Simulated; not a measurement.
# Pd4V2, PBE: a self-consistent calculation at fixed positions

Program: an electronic-structure code (development build), plane waves with its own PAW datasets. The cell is a known structure type with other elements put in, then strained and with its atoms displaced. It was generated, and needn't be a real material.

## Input

Lengths are in Å, energies in eV and positions fractional. Keys for the starting density, mixing and convergence are left out.

```yaml
crystal:
  lattice:
    - [-4.515294, -0.051286, 0.085072]
    - [-0.087361, -0.04641, 4.558778]
    - [0.002755, 4.101587, 2.238469]
  atoms:
    - { symbol: Pd, position: [0.464472, 0.840687, 0.365485] }
    - { symbol: Pd, position: [0.499638, 0.182996, 0.711028] }
    - { symbol: Pd, position: [0.028435, 0.39336, 0.299606] }
    - { symbol: Pd, position: [0.982274, 0.676112, 0.707918] }
    - { symbol: V, position: [0.028894, 0.02068, 0.036413] }
    - { symbol: V, position: [0.471557, 0.477708, 0.022984] }
kpoints:
  mp_grid: { grid: [4, 5, 5], shift: [0.0, 0.0, 0.0] }
magnetization:
  spin_polarized: false
scf:
  occupations: { method: fermi_dirac }
  lower_state_search: "off"
hamiltonian:
  pseudopotentials: { kind: paw }
  xc: pbe
basis:
  ecutwfc: 420
```

## Result

- Free energy: -33716.5396 eV per cell, -5619.4233 eV per atom (its zero depends on the PAW datasets)
- Energy extrapolated to zero smearing: -33716.4424 eV per cell
- Valence electrons: 98
- k-points at the start of the run: 51
- Spin: not polarised

Electrons near each atom are the smooth valence density's integral over a sphere (radii in Å: Pd 1.40, V 1.40). The spheres may overlap, only waves up to 11 Å⁻¹ are summed, and the values aren't ionic charges.

| Atom | Electrons |
|---|---|
| Pd 1 | 17.62 |
| Pd 2 | 17.55 |
| Pd 3 | 17.68 |
| Pd 4 | 17.62 |
| V 5 | 12.40 |
| V 6 | 12.48 |

Long-wave Fourier components of the smooth valence density, as the integral over the cell of the density times exp(-iG·r), in electrons:

| h k l | d, Å | Re | Im |
|---|---|---|---|
| 1 0 0 | 4.512 | 0.03 | -8.01 |
| 0 0 1 | 4.123 | -1.11 | -0.37 |
| 0 1 0 | 4.021 | -3.95 | 0.17 |
| 0 1 1 | 3.955 | -1.17 | -4.47 |
| 1 0 -1 | 3.078 | 9.56 | 2.34 |
| 1 1 0 | 3.070 | -9.77 | 4.10 |
| 1 0 1 | 3.011 | -2.00 | -4.13 |
| 1 1 1 | 3.007 | -9.33 | 2.98 |
| 1 -1 -1 | 2.942 | -8.76 | -4.67 |
| 1 -1 0 | 2.938 | -8.01 | -4.72 |
| 0 1 -1 | 2.374 | -1.30 | -7.58 |
| 0 1 2 | 2.334 | 0.29 | 2.28 |
| 0 2 1 | 2.278 | 44.1 | -16.6 |
| 2 0 0 | 2.256 | 45.2 | 2.65 |

This state isn't known to be the ground state.
